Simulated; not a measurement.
# Ni4Si4Yb2, PBE: a self-consistent calculation at fixed positions

Program: an electronic-structure code (development build), plane waves with its own PAW datasets. The cell is strained, with displaced atoms. It was generated, and needn't be a real material.

## Input

Lengths are in Å, energies in eV and positions fractional. Keys for the starting density, mixing and convergence are left out.

```yaml
crystal:
  lattice:
    - [-1.836074, 5.781852, 4.684465]
    - [3.756287, -0.01272, 0.050138]
    - [1.810634, 1.916635, -4.681798]
  atoms:
    - { symbol: Ni, position: [0.419353, 0.230987, 0.887165] }
    - { symbol: Ni, position: [0.868746, 0.214906, 0.377233] }
    - { symbol: Ni, position: [0.088695, 0.778934, 0.560265] }
    - { symbol: Ni, position: [0.611514, 0.705816, 0.109812] }
    - { symbol: Si, position: [0.175164, 0.293613, 0.509546] }
    - { symbol: Si, position: [0.685804, 0.364742, 0.848943] }
    - { symbol: Si, position: [0.339142, 0.597278, 0.091615] }
    - { symbol: Si, position: [0.798295, 0.614847, 0.525369] }
    - { symbol: Yb, position: [0.003553, 0.023951, 0.000935] }
    - { symbol: Yb, position: [0.478591, 0.039188, 0.513744] }
kpoints:
  mp_grid: { grid: [3, 5, 4], shift: [0.5, 0.0, 0.5] }
magnetization:
  spin_polarized: false
scf:
  occupations: { method: fermi_dirac }
  lower_state_search: "off"
hamiltonian:
  pseudopotentials: { kind: paw }
  xc: pbe
basis:
  ecutwfc: 420
```

## Result

- Free energy: -53494.1507 eV per cell, -5349.4151 eV per atom (its zero depends on the PAW datasets)
- Energy extrapolated to zero smearing: -53493.9918 eV per cell
- Valence electrons: 136
- k-points at the start of the run: 30
- Spin: not polarised

Electrons near each atom are the smooth valence density's integral over a sphere (radii in Å: Ni 1.38, Si 1.40, Yb 1.40). The spheres may overlap, only waves up to 11 Å⁻¹ are summed, and the values aren't ionic charges.

| Atom | Electrons |
|---|---|
| Ni 1 | 18.50 |
| Ni 2 | 18.35 |
| Ni 3 | 18.65 |
| Ni 4 | 18.39 |
| Si 5 | 4.75 |
| Si 6 | 4.35 |
| Si 7 | 3.96 |
| Si 8 | 4.63 |
| Yb 9 | 22.17 |
| Yb 10 | 22.46 |

Long-wave Fourier components of the smooth valence density, as its integral over the cell times exp(-iG·r), in electrons:

| h k l | d, Å | Re | Im |
|---|---|---|---|
| 1 0 0 | 7.128 | -2.29 | 3.21 |
| 0 0 1 | 4.862 | -3.31 | -2.12 |
| 1 0 -1 | 4.706 | -23.6 | 8.79 |
| 2 0 0 | 3.564 | 46.8 | 3.31 |
| 1 0 1 | 3.562 | 15.4 | -2.14 |
| 0 1 0 | 3.520 | 34.7 | -8.27 |
| 1 -1 -1 | 3.457 | 26.1 | 12.0 |
| 2 0 -1 | 3.383 | 5.29 | -11.6 |
| 1 -1 0 | 3.344 | 6.03 | -11.4 |
| 0 1 1 | 3.300 | -1.37 | 2.28 |
| 1 1 0 | 2.996 | 7.36 | 0.11 |
| 2 -1 -1 | 2.950 | 3.95 | -1.60 |
| 2 -1 0 | 2.697 | -14.5 | 12.1 |
| 1 1 1 | 2.679 | -15.3 | -16.4 |

This state isn't known to be the ground state.
